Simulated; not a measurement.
# FeAs, a composed functional: a self-consistent calculation at fixed positions

Program: an electronic-structure code (development build), plane waves with its own PAW datasets. The cell is a known structure type with other elements put in, at an estimated volume. It was generated, and needn't be a real material.

## Input

Lengths are in Å, energies in eV and positions fractional. Keys for the starting density, mixing and convergence are left out.

```yaml
crystal:
  lattice:
    - [0.0, 2.584041, 2.584041]
    - [2.584041, 0.0, 2.584041]
    - [2.584041, 2.584041, 0.0]
  atoms:
    - { symbol: Fe, position: [0.5, 0.5, 0.5], spin: 4.0 }
    - { symbol: As, position: [0.0, 0.0, 0.0] }
kpoints:
  mp_grid: { grid: [4, 4, 4], shift: [0, 0, 0] }
magnetization:
  spin_polarized: true
scf:
  occupations: { method: gaussian, width: 0.0143 }
hamiltonian:
  pseudopotentials: { kind: paw }
  xc: { preset: r2scan0, exx: 0.304 }
basis:
  ecutwfc: 500
```

## Result

The hybrid ran on the mesh above. Its free energy and density were then corrected to a 6×6×6 mesh, by adding the change that an r2SCAN run showed between the two meshes.

- Free energy: -9346.8905 eV per cell, -4673.4452 eV per atom (its zero depends on the PAW datasets)
- Valence electrons: 31
- Spin: collinear
- Total spin moment of the cell: about 2.3 μB

Electrons near each atom are the smooth valence density's integral over a sphere (radii in Å: Fe 1.40, As 1.40). The spheres may overlap, only waves up to 11 Å⁻¹ are summed, and the values aren't ionic charges. The spin moments are the program's own, from other spheres that don't overlap.

| Atom | Electrons | Spin moment, μB |
|---|---|---|
| Fe 1 | 15.34 | 3.46 |
| As 2 | 14.16 | -0.26 |

Long-wave Fourier components of the smooth valence density, as its integral over the cell times exp(-iG·r), in electrons:

| h k l | d, Å | Re | Im |
|---|---|---|---|
| 0 0 1 | 2.984 | -1.26 | 0.00 |
| 0 1 0 | 2.984 | -1.38 | 0.00 |
| 1 0 0 | 2.984 | -1.38 | 0.00 |
| 1 1 1 | 2.984 | -1.26 | 0.00 |
| 0 1 1 | 2.584 | 19.4 | 0.00 |
| 1 0 1 | 2.584 | 19.4 | 0.00 |
| 1 1 0 | 2.584 | 19.3 | 0.00 |
| 0 1 -1 | 1.827 | 14.2 | 0.00 |
| 1 0 -1 | 1.827 | 14.2 | 0.00 |
| 1 1 2 | 1.827 | 13.9 | 0.00 |
| 1 2 1 | 1.827 | 14.2 | 0.00 |
| 1 -1 0 | 1.827 | 14.5 | 0.00 |
| 2 1 1 | 1.827 | 14.2 | 0.00 |
| 0 1 2 | 1.558 | -0.94 | 0.00 |

This state isn't known to be the ground state.
